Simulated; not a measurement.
# MnSb2, HSE06: a self-consistent calculation at fixed positions

Program: an electronic-structure code (development build), plane waves with its own PAW datasets. The cell is a crystal's, with a point defect. It was generated, and needn't be a real material.

## Input

Lengths are in Å, energies in eV and positions fractional. Keys for the starting density, mixing and convergence are left out.

```yaml
crystal:
  lattice:
    - [2.131936, 3.597629, 0.034839]
    - [-2.164405, 3.616375, 0.027818]
    - [0.009857, 0.050785, 5.801294]
  atoms:
    - { symbol: Mn, position: [0.030919, 0.048694, 0.006427], spin: 4.5 }
    - { symbol: Sb, position: [0.384274, 0.297031, 0.269228] }
    - { symbol: Sb, position: [0.76863, 0.656831, 0.728685] }
kpoints:
  mp_grid: { grid: [3, 3, 2], shift: [0, 0, 0] }
magnetization:
  spin_polarized: true
scf:
  occupations: { method: fermi_dirac, width: 0.0673 }
hamiltonian:
  pseudopotentials: { kind: paw }
  xc: hse06
basis:
  ecutwfc: 420
```

## Result

The hybrid ran on the mesh above. Its free energy and density were then corrected to a 5×5×3 mesh, by adding the change that a PBE run showed between the two meshes.

- Free energy: -16874.5851 eV per cell, -5624.8617 eV per atom (its zero depends on the PAW datasets)
- Valence electrons: 45
- k-points at the start of the run: 10
- Spin: collinear
- Total spin moment of the cell: about 4.0 μB

Electrons near each atom are the smooth valence density's integral over a sphere (radii in Å: Mn 1.40, Sb 1.40). The spheres may overlap, only waves up to 11 Å⁻¹ are summed, and the values aren't ionic charges. The spin moments are the program's own, from other spheres that don't overlap.

| Atom | Electrons | Spin moment, μB |
|---|---|---|
| Mn 1 | 13.95 | 4.25 |
| Sb 2 | 12.96 | -0.12 |
| Sb 3 | 12.93 | -0.13 |

Long-wave Fourier components of the smooth valence density, as its integral over the cell times exp(-iG·r), in electrons:

| h k l | d, Å | Re | Im |
|---|---|---|---|
| 0 0 1 | 5.801 | 10.1 | -0.56 |
| 0 1 0 | 3.706 | 2.25 | -4.76 |
| 1 0 0 | 3.677 | 4.77 | 1.17 |
| 1 1 0 | 3.607 | -3.29 | -0.83 |
| 0 1 1 | 3.131 | -5.33 | -5.94 |
| 1 0 1 | 3.122 | -4.07 | 4.92 |
| 0 1 -1 | 3.114 | 27.2 | -0.42 |
| 1 0 -1 | 3.089 | 25.9 | -9.79 |
| 1 1 1 | 3.087 | 22.5 | -10.0 |
| 1 1 -1 | 3.039 | -1.24 | -0.88 |
| 0 0 2 | 2.900 | -6.66 | -1.04 |
| 0 1 2 | 2.291 | 16.5 | -1.89 |
| 1 0 2 | 2.290 | 15.2 | -5.84 |
| 1 1 2 | 2.280 | 13.3 | -6.70 |

This state isn't known to be the ground state.
